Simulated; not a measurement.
# FeZn5, a composed functional: a self-consistent calculation at fixed positions

Program: an electronic-structure code (development build), plane waves with its own PAW datasets. The cell is a known structure type with other elements put in, then strained and with its atoms displaced. It was generated, and needn't be a real material.

## Input

Lengths are in Å, energies in eV and positions fractional. Keys for the starting density, mixing and convergence are left out.

```yaml
crystal:
  lattice:
    - [2.59217, 4.371229, -0.052748]
    - [-2.601344, 4.376525, -0.055851]
    - [0.002408, -0.048656, 3.951327]
  atoms:
    - { symbol: Fe, position: [0.002419, 0.073049, 0.955033], spin: 4.0 }
    - { symbol: Zn, position: [0.490493, 0.495188, 0.542986] }
    - { symbol: Zn, position: [0.532446, 0.944488, 0.539288] }
    - { symbol: Zn, position: [0.044467, 0.487062, 0.489819] }
    - { symbol: Zn, position: [0.32083, 0.273703, 0.937383] }
    - { symbol: Zn, position: [0.623375, 0.669094, 0.951301] }
kpoints:
  mp_grid: { grid: [2, 2, 3], shift: [0, 0, 0] }
magnetization:
  spin_polarized: true
scf:
  occupations: { method: cold, width: 0.035 }
hamiltonian:
  pseudopotentials: { kind: paw }
  xc: { exchange: pbe, correlation: pbe, exx: { coeff: 0.068 } }
basis:
  ecutwfc: 420
```

## Result

The hybrid ran on the mesh above. Its free energy and density were then corrected to a 4×4×5 mesh, by adding the change that a PBE run showed between the two meshes.

- Free energy: -21070.6826 eV per cell, -3511.7804 eV per atom (its zero depends on the PAW datasets)
- Valence electrons: 76
- k-points at the start of the run: 8
- Spin: collinear
- Total spin moment of the cell: about 2.5 μB

Electrons near each atom are the smooth valence density's integral over a sphere (radii in Å: Fe 1.40, Zn 1.40). The spheres may overlap, only waves up to 11 Å⁻¹ are summed, and the values aren't ionic charges. The spin moments are the program's own, from other spheres that don't overlap.

| Atom | Electrons | Spin moment, μB |
|---|---|---|
| Fe 1 | 15.14 | 2.87 |
| Zn 2 | 11.79 | 0.00 |
| Zn 3 | 11.89 | 0.00 |
| Zn 4 | 11.62 | 0.00 |
| Zn 5 | 11.91 | -0.01 |
| Zn 6 | 11.94 | -0.01 |

Long-wave Fourier components of the smooth valence density, as its integral over the cell times exp(-iG·r), in electrons:

| h k l | d, Å | Re | Im |
|---|---|---|---|
| 0 1 0 | 4.470 | -4.85 | -4.86 |
| 1 0 0 | 4.462 | -8.14 | -3.60 |
| 1 1 0 | 4.373 | -8.64 | -8.80 |
| 0 0 1 | 3.950 | 2.33 | 14.6 |
| 0 1 -1 | 2.980 | 11.8 | -8.77 |
| 1 0 -1 | 2.975 | 9.05 | 4.43 |
| 1 1 -1 | 2.968 | 6.98 | -9.79 |
| 1 0 1 | 2.941 | 10.5 | -5.23 |
| 0 1 1 | 2.940 | 15.1 | -6.04 |
| 1 1 1 | 2.896 | 11.5 | -9.30 |
| 1 -1 0 | 2.597 | 18.1 | 11.5 |
| 1 2 0 | 2.544 | 11.9 | -6.24 |
| 2 1 0 | 2.540 | 15.4 | 4.83 |
| 0 2 0 | 2.235 | 14.4 | -5.25 |

This state isn't known to be the ground state.
